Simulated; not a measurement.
# BeAs2O6, a composed functional: a self-consistent calculation at fixed positions

Program: an electronic-structure code (development build), plane waves with its own PAW datasets. The cell is a known structure type with other elements put in, at an estimated volume. It was generated, and needn't be a real material.

## Input

Lengths are in Å, energies in eV and positions fractional. Keys for the starting density, mixing and convergence are left out.

```yaml
crystal:
  lattice:
    - [4.546916, 0.0, 0.0]
    - [-2.273458, 3.937747, 0.0]
    - [0.0, 0.0, 4.583748]
  atoms:
    - { symbol: Be, position: [0.0, 0.0, 0.0] }
    - { symbol: As, position: [0.33333, 0.66667, 0.5] }
    - { symbol: As, position: [0.66667, 0.33333, 0.5] }
    - { symbol: O, position: [0.6243, 0.0, 0.2913] }
    - { symbol: O, position: [0.0, 0.6243, 0.2913] }
    - { symbol: O, position: [0.3757, 0.3757, 0.2913] }
    - { symbol: O, position: [0.0, 0.3757, 0.7087] }
    - { symbol: O, position: [0.3757, 0.0, 0.7087] }
    - { symbol: O, position: [0.6243, 0.6243, 0.7087] }
kpoints:
  mp_grid: { grid: [3, 3, 3], shift: [0, 0, 0] }
magnetization:
  spin_polarized: false
scf:
  occupations: { method: fermi_dirac, width: 0.0911 }
hamiltonian:
  pseudopotentials: { kind: paw }
  xc:
    exchange: pbe
    correlation: pbe
    exx: { coeff: 0.203, omega: 0.276 }
basis:
  ecutwfc: 420
```

## Result

The hybrid ran on the mesh above. Its free energy and density were then corrected to a 5×5×4 mesh, by adding the change that a PBE run showed between the two meshes.

- Free energy: -13204.2405 eV per cell, -1467.1378 eV per atom (its zero depends on the PAW datasets)
- Valence electrons: 68
- k-points at the start of the run: 7
- Spin: not polarised

Electrons near each atom are the smooth valence density's integral over a sphere (radii in Å: Be 1.31, As 1.40, O 0.95). The spheres may overlap, only waves up to 11 Å⁻¹ are summed, and the values aren't ionic charges.

| Atom | Electrons |
|---|---|
| Be 1 | 1.14 |
| As 2 | 18.26 |
| As 3 | 18.26 |
| O 4 | 6.02 |
| O 5 | 6.02 |
| O 6 | 6.02 |
| O 7 | 6.02 |
| O 8 | 6.02 |
| O 9 | 6.02 |

Long-wave Fourier components of the smooth valence density, as its integral over the cell times exp(-iG·r), in electrons:

| h k l | d, Å | Re | Im |
|---|---|---|---|
| 0 0 1 | 4.584 | -31.4 | 0.00 |
| 1 0 0 | 3.938 | -14.9 | 0.00 |
| 1 -1 0 | 3.938 | -14.9 | 0.00 |
| 0 1 0 | 3.938 | -14.9 | 0.00 |
| 1 0 1 | 2.987 | 11.0 | 0.00 |
| 1 0 -1 | 2.987 | 11.0 | 0.00 |
| 1 -1 1 | 2.987 | 11.0 | 0.00 |
| 1 -1 -1 | 2.987 | 11.0 | 0.00 |
| 0 1 1 | 2.987 | 11.0 | 0.00 |
| 0 1 -1 | 2.987 | 11.0 | 0.00 |
| 0 0 2 | 2.292 | -2.46 | 0.00 |
| 2 -1 0 | 2.273 | 5.94 | 0.00 |
| 1 1 0 | 2.273 | 5.94 | 0.00 |
| 1 -2 0 | 2.273 | 5.94 | 0.00 |

This state isn't known to be the ground state.
